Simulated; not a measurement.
# Cl8Cr2Au2, r2SCAN: a self-consistent calculation at fixed positions

Program: an electronic-structure code (development build), plane waves with its own PAW datasets. The cell is a known structure type with other elements put in, then strained and with its atoms displaced. It was generated, and needn't be a real material.

## Input

Lengths are in Å, energies in eV and positions fractional. Keys for the starting density, mixing and convergence are left out.

```yaml
crystal:
  lattice:
    - [-0.024182, 5.592789, 0.062969]
    - [1.213563, -2.736727, 5.439182]
    - [9.091274, -0.039989, -0.083068]
  atoms:
    - { symbol: Cl, position: [0.310025, 0.034554, 0.146093] }
    - { symbol: Cl, position: [0.77891, 0.965326, 0.369396] }
    - { symbol: Cl, position: [0.690719, 0.968681, 0.851874] }
    - { symbol: Cl, position: [0.232953, 0.049531, 0.643927] }
    - { symbol: Cr, position: [0.732912, 0.494321, 0.747356] }
    - { symbol: Cr, position: [0.285776, 0.517214, 0.241799] }
    - { symbol: Cl, position: [0.174829, 0.386316, 0.919391] }
    - { symbol: Cl, position: [0.299042, 0.613922, 0.579753] }
    - { symbol: Cl, position: [0.852517, 0.65757, 0.049272] }
    - { symbol: Cl, position: [0.714707, 0.380623, 0.424158] }
    - { symbol: Au, position: [0.020075, 0.017485, 0.994169] }
    - { symbol: Au, position: [0.494901, 0.983233, 0.502782] }
kpoints:
  mp_grid: { grid: [4, 4, 2], shift: [0.5, 0.5, 0.0] }
magnetization:
  spin_polarized: false
scf:
  occupations: { method: fermi_dirac }
  lower_state_search: "off"
hamiltonian:
  pseudopotentials: { kind: paw }
  xc: r2scan
basis:
  ecutwfc: 500
```

## Result

- Free energy: -41751.4768 eV per cell, -3479.2897 eV per atom (its zero depends on the PAW datasets)
- Energy extrapolated to zero smearing: -41751.2796 eV per cell
- Valence electrons: 122
- k-points at the start of the run: 16
- Spin: not polarised

Electrons near each atom are the smooth valence density's integral over a sphere (radii in Å: Cl 1.28, Cr 1.40, Au 1.40). The spheres may overlap, only waves up to 11 Å⁻¹ are summed, and the values aren't ionic charges.

| Atom | Electrons |
|---|---|
| Cl 1 | 6.45 |
| Cl 2 | 6.52 |
| Cl 3 | 6.36 |
| Cl 4 | 6.38 |
| Cr 5 | 12.52 |
| Cr 6 | 12.52 |
| Cl 7 | 6.56 |
| Cl 8 | 6.54 |
| Cl 9 | 6.70 |
| Cl 10 | 6.34 |
| Au 11 | 19.04 |
| Au 12 | 18.80 |

Long-wave Fourier components of the smooth valence density, as its integral over the cell times exp(-iG·r), in electrons:

| h k l | d, Å | Re | Im |
|---|---|---|---|
| 0 0 1 | 8.897 | 0.19 | 2.69 |
| 0 1 0 | 5.480 | 14.3 | 1.05 |
| 0 1 1 | 5.165 | 1.67 | -1.95 |
| 1 0 0 | 5.028 | -3.50 | -2.62 |
| 1 -1 0 | 4.935 | 2.95 | 1.32 |
| 1 0 1 | 4.540 | 19.8 | -1.46 |
| 1 -1 -1 | 4.521 | 19.6 | -1.56 |
| 0 0 2 | 4.448 | 15.5 | 0.38 |
| 0 1 -1 | 4.289 | -1.88 | -1.51 |
| 1 0 -1 | 4.231 | 46.4 | -3.92 |
| 1 -1 1 | 4.136 | 44.7 | -1.14 |
| 0 1 2 | 3.865 | 43.0 | 1.65 |
| 1 -1 -2 | 3.490 | 11.9 | -0.59 |
| 1 0 2 | 3.477 | -12.1 | 1.71 |

This state isn't known to be the ground state.
